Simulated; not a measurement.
# Mn2O4, PBE +U: a self-consistent calculation at fixed positions

Program: an electronic-structure code (development build), plane waves with its own PAW datasets. The cell is a known structure type with other elements put in, at an estimated volume. It was generated, and needn't be a real material.

## Input

Lengths are in Å, energies in eV and positions fractional. Keys for the starting density, mixing and convergence are left out.

```yaml
crystal:
  lattice:
    - [4.49522094, 0.0, 0.0]
    - [0.0, 4.49522094, 0.0]
    - [0.0, 0.0, 2.95494102]
  atoms:
    - { symbol: Mn, position: [0.0, 0.0, 0.0], spin: 4.5 }
    - { symbol: Mn, position: [0.5, 0.5, 0.5], spin: -4.5 }
    - { symbol: O, position: [0.304, 0.304, 0.0] }
    - { symbol: O, position: [0.696, 0.696, 0.0] }
    - { symbol: O, position: [0.804, 0.196, 0.5] }
    - { symbol: O, position: [0.196, 0.804, 0.5] }
kpoints:
  mp_grid: { grid: [4, 4, 6], shift: [0.5, 0.5, 0.5] }
magnetization:
  spin_polarized: true
scf:
  occupations: { method: gaussian, width: 0.0147 }
hamiltonian:
  pseudopotentials: { kind: paw }
  xc: pbe
  hubbard:
    sites: [{ species: Mn, l: d, u_eff: 2.27 }]
    projectors: all-electron-ortho-atomic
basis:
  ecutwfc: 420
```

## Result

- Free energy: -10064.3253 eV per cell, -1677.3876 eV per atom (its zero depends on the PAW datasets)
- Energy extrapolated to zero smearing: -10064.3253 eV per cell
- Valence electrons: 54
- k-points at the start of the run: 18
- Spin: collinear
- Total spin moment of the cell: about 0.0 μB

Electrons near each atom are the smooth valence density's integral over a sphere (radii in Å: Mn 1.40, O 0.95). The spheres may overlap, only waves up to 11 Å⁻¹ are summed, and the values aren't ionic charges. The spin moments are the program's own, from other spheres that don't overlap.

| Atom | Electrons | Spin moment, μB |
|---|---|---|
| Mn 1 | 15.40 | 2.54 |
| Mn 2 | 15.40 | -2.54 |
| O 3 | 5.68 | -0.01 |
| O 4 | 5.68 | -0.01 |
| O 5 | 5.68 | 0.01 |
| O 6 | 5.68 | 0.01 |

Long-wave Fourier components of the smooth valence density, as its integral over the cell times exp(-iG·r), in electrons:

| h k l | d, Å | Re | Im |
|---|---|---|---|
| 1 1 0 | 3.179 | 22.9 | 0.00 |
| 1 -1 0 | 3.179 | 22.9 | 0.00 |
| 0 1 1 | 2.469 | 12.7 | 0.00 |
| 0 1 -1 | 2.469 | 12.7 | 0.00 |
| 1 0 1 | 2.469 | 12.7 | 0.00 |
| 1 0 -1 | 2.469 | 12.7 | 0.00 |
| 0 2 0 | 2.248 | 5.85 | 0.00 |
| 2 0 0 | 2.248 | 5.85 | 0.00 |
| 1 1 1 | 2.164 | -11.9 | 0.00 |
| 1 1 -1 | 2.164 | -11.9 | 0.00 |
| 1 -1 1 | 2.164 | 11.9 | 0.00 |
| 1 -1 -1 | 2.164 | 11.9 | 0.00 |
| 1 2 0 | 2.010 | 7.20 | 0.00 |
| 1 -2 0 | 2.010 | -7.20 | 0.00 |

This state isn't known to be the ground state.
